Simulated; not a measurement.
# Yb2Fe4, a composed functional: a self-consistent calculation at fixed positions

Program: an electronic-structure code (development build), plane waves with its own PAW datasets. The cell matches entry 1523019 of the Crystallography Open Database, at 0.993 times its volume per atom.

## Input

Lengths are in Å, energies in eV and positions fractional. Keys for the starting density, mixing and convergence are left out.

```yaml
crystal:
  lattice:
    - [0.0, 3.60695951, 3.60695951]
    - [3.60695951, 0.0, 3.60695951]
    - [3.60695951, 3.60695951, 0.0]
  atoms:
    - { symbol: Yb, position: [0.0, 0.0, 0.0] }
    - { symbol: Yb, position: [0.25, 0.25, 0.25] }
    - { symbol: Fe, position: [0.625, 0.625, 0.625] }
    - { symbol: Fe, position: [0.125, 0.625, 0.625] }
    - { symbol: Fe, position: [0.625, 0.625, 0.125] }
    - { symbol: Fe, position: [0.625, 0.125, 0.625] }
kpoints:
  mp_grid: { grid: [4, 4, 4], shift: [0.0, 0.0, 0.0] }
magnetization:
  spin_polarized: false
scf:
  occupations: { method: fermi_dirac }
  lower_state_search: "off"
hamiltonian:
  pseudopotentials: { kind: paw }
  xc: { exchange: rpw86, correlation: pbe }
basis:
  ecutwfc: 420
```

## Result

- Free energy: -45750.4660 eV per cell, -7625.0777 eV per atom (its zero depends on the PAW datasets)
- Energy extrapolated to zero smearing: -45750.1529 eV per cell
- Valence electrons: 112
- k-points at the start of the run: 8
- Spin: not polarised

Electrons near each atom are the smooth valence density's integral over a sphere (radii in Å: Yb 1.40, Fe 1.40). The spheres may overlap, only waves up to 11 Å⁻¹ are summed, and the values aren't ionic charges.

| Atom | Electrons |
|---|---|
| Yb 1 | 22.23 |
| Yb 2 | 22.23 |
| Fe 3 | 15.77 |
| Fe 4 | 15.77 |
| Fe 5 | 15.77 |
| Fe 6 | 15.77 |

Long-wave Fourier components of the smooth valence density, as its integral over the cell times exp(-iG·r), in electrons:

| h k l | d, Å | Re | Im |
|---|---|---|---|
| 0 1 0 | 4.165 | 0.43 | -0.43 |
| 1 0 0 | 4.165 | 0.43 | -0.43 |
| 1 1 1 | 4.165 | 0.43 | 0.43 |
| 0 0 1 | 4.165 | 0.43 | -0.43 |
| 1 1 2 | 2.550 | 29.3 | 0.00 |
| 1 -1 0 | 2.550 | 29.3 | 0.00 |
| 0 1 -1 | 2.550 | 29.3 | 0.00 |
| 1 0 -1 | 2.550 | 29.3 | 0.00 |
| 1 2 1 | 2.550 | 29.3 | 0.00 |
| 2 1 1 | 2.550 | 29.3 | 0.00 |
| 0 1 2 | 2.175 | 25.7 | 25.7 |
| 0 2 1 | 2.175 | 25.7 | 25.7 |
| 1 0 2 | 2.175 | 25.7 | 25.7 |
| 1 2 2 | 2.175 | 25.7 | -25.7 |

This state isn't known to be the ground state.
